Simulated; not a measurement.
# Li2O2CuAs, PBE: a self-consistent calculation at fixed positions

Program: an electronic-structure code (development build), plane waves with its own PAW datasets. The cell is a crystal's, with a point defect. It was generated, and needn't be a real material.

## Input

Lengths are in Å, energies in eV and positions fractional. Keys for the starting density, mixing and convergence are left out.

```yaml
crystal:
  lattice:
    - [-0.028894, 3.204628, 0.012956]
    - [4.110906, -0.036947, -0.015403]
    - [2.060777, 1.562576, -5.297447]
  atoms:
    - { symbol: Li, position: [0.70789, 0.714898, 0.56755] }
    - { symbol: Li, position: [0.286075, 0.282317, 0.447104] }
    - { symbol: O, position: [0.635704, 0.141681, 0.713245] }
    - { symbol: O, position: [0.352916, 0.855, 0.293531] }
    - { symbol: Cu, position: [0.019091, 0.009345, 0.996559] }
    - { symbol: As, position: [0.444086, 0.535858, 0.030121] }
kpoints:
  mp_grid: { grid: [6, 5, 4], shift: [0.0, 0.0, 0.5] }
magnetization:
  spin_polarized: false
scf:
  occupations: { method: fermi_dirac }
  lower_state_search: "off"
hamiltonian:
  pseudopotentials: { kind: paw }
  xc: pbe
basis:
  ecutwfc: 420
```

## Result

- Free energy: -13024.6080 eV per cell, -2170.7680 eV per atom (its zero depends on the PAW datasets)
- Energy extrapolated to zero smearing: -13024.5783 eV per cell
- Valence electrons: 52
- k-points at the start of the run: 60
- Spin: not polarised

Electrons near each atom are the smooth valence density's integral over a sphere (radii in Å: Li 1.40, O 0.95, Cu 1.40, As 1.40). The spheres may overlap, only waves up to 11 Å⁻¹ are summed, and the values aren't ionic charges.

| Atom | Electrons |
|---|---|
| Li 1 | 3.02 |
| Li 2 | 3.23 |
| O 3 | 5.55 |
| O 4 | 5.53 |
| Cu 5 | 18.61 |
| As 6 | 13.94 |

Long-wave Fourier components of the smooth valence density, as its integral over the cell times exp(-iG·r), in electrons:

| h k l | d, Å | Re | Im |
|---|---|---|---|
| 0 0 1 | 5.296 | 22.6 | -1.77 |
| 0 1 1 | 3.841 | 10.8 | 4.01 |
| 0 1 0 | 3.822 | 10.1 | 1.65 |
| 1 0 0 | 3.074 | -1.53 | -5.46 |
| 1 0 1 | 3.060 | -1.21 | -3.17 |
| 0 1 2 | 2.688 | 0.31 | 5.16 |
| 0 1 -1 | 2.668 | -1.10 | -0.89 |
| 0 0 2 | 2.648 | 17.5 | -2.70 |
| 1 -1 0 | 2.549 | 16.4 | 3.80 |
| 1 1 1 | 2.505 | 17.5 | -2.85 |
| 1 0 -1 | 2.382 | 14.3 | -5.63 |
| 1 0 2 | 2.363 | 12.9 | -0.94 |
| 1 -1 -1 | 2.307 | 17.2 | 4.49 |
| 1 -1 1 | 2.287 | 18.9 | 2.60 |

This state isn't known to be the ground state.
